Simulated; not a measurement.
# P, PBE: a self-consistent calculation at fixed positions

Program: an electronic-structure code (development build), plane waves with its own PAW datasets. The system is an isolated atom, molecule or cluster in a periodic box.

## Input

Lengths are in Å, energies in eV and positions fractional. Keys for the starting density, mixing and convergence are left out.

```yaml
crystal:
  lattice:
    - [9.260674, 0.0, 0.0]
    - [0.0, 5.282297, 0.0]
    - [0.0, 0.0, 8.63473]
  atoms:
    - { symbol: P, position: [0.519536, 0.717455, 0.986455] }
kpoints:
  mp_grid: { grid: [1, 1, 1], shift: [0.0, 0.0, 0.0] }
magnetization:
  spin_polarized: false
scf:
  occupations: { method: fermi_dirac }
  lower_state_search: "off"
hamiltonian:
  pseudopotentials: { kind: paw }
  xc: pbe
basis:
  ecutwfc: 420
```

## Result

- Free energy: -750.6582 eV per cell, -750.6582 eV per atom (its zero depends on the PAW datasets)
- Energy extrapolated to zero smearing: -750.4539 eV per cell
- Valence electrons: 5
- k-points at the start of the run: 1
- Spin: not polarised

Electrons near each atom are the smooth valence density's integral over a sphere (radii in Å: P 1.39). The spheres may overlap, only waves up to 11 Å⁻¹ are summed, and the values aren't ionic charges.

| Atom | Electrons |
|---|---|
| P 1 | 3.69 |

Long-wave Fourier components of the smooth valence density, as its integral over the cell times exp(-iG·r), in electrons:

| h k l | d, Å | Re | Im |
|---|---|---|---|
| 1 0 0 | 9.261 | -4.37 | 0.54 |
| 0 0 1 | 8.635 | 4.31 | 0.37 |
| 1 0 1 | 6.315 | -3.82 | 0.14 |
| 1 0 -1 | 6.315 | -3.74 | 0.79 |
| 0 1 0 | 5.282 | -0.72 | 3.47 |
| 2 0 0 | 4.630 | 2.96 | -0.74 |
| 1 1 0 | 4.588 | 0.26 | -3.13 |
| 1 -1 0 | 4.588 | 1.01 | 2.97 |
| 0 1 1 | 4.506 | -0.88 | 2.96 |
| 0 1 -1 | 4.506 | -0.37 | 3.06 |
| 0 0 2 | 4.317 | 2.80 | 0.48 |
| 2 0 1 | 4.081 | 2.63 | -0.42 |
| 2 0 -1 | 4.081 | 2.52 | -0.86 |
| 1 1 1 | 4.052 | 0.46 | -2.70 |

This state isn't known to be the ground state.
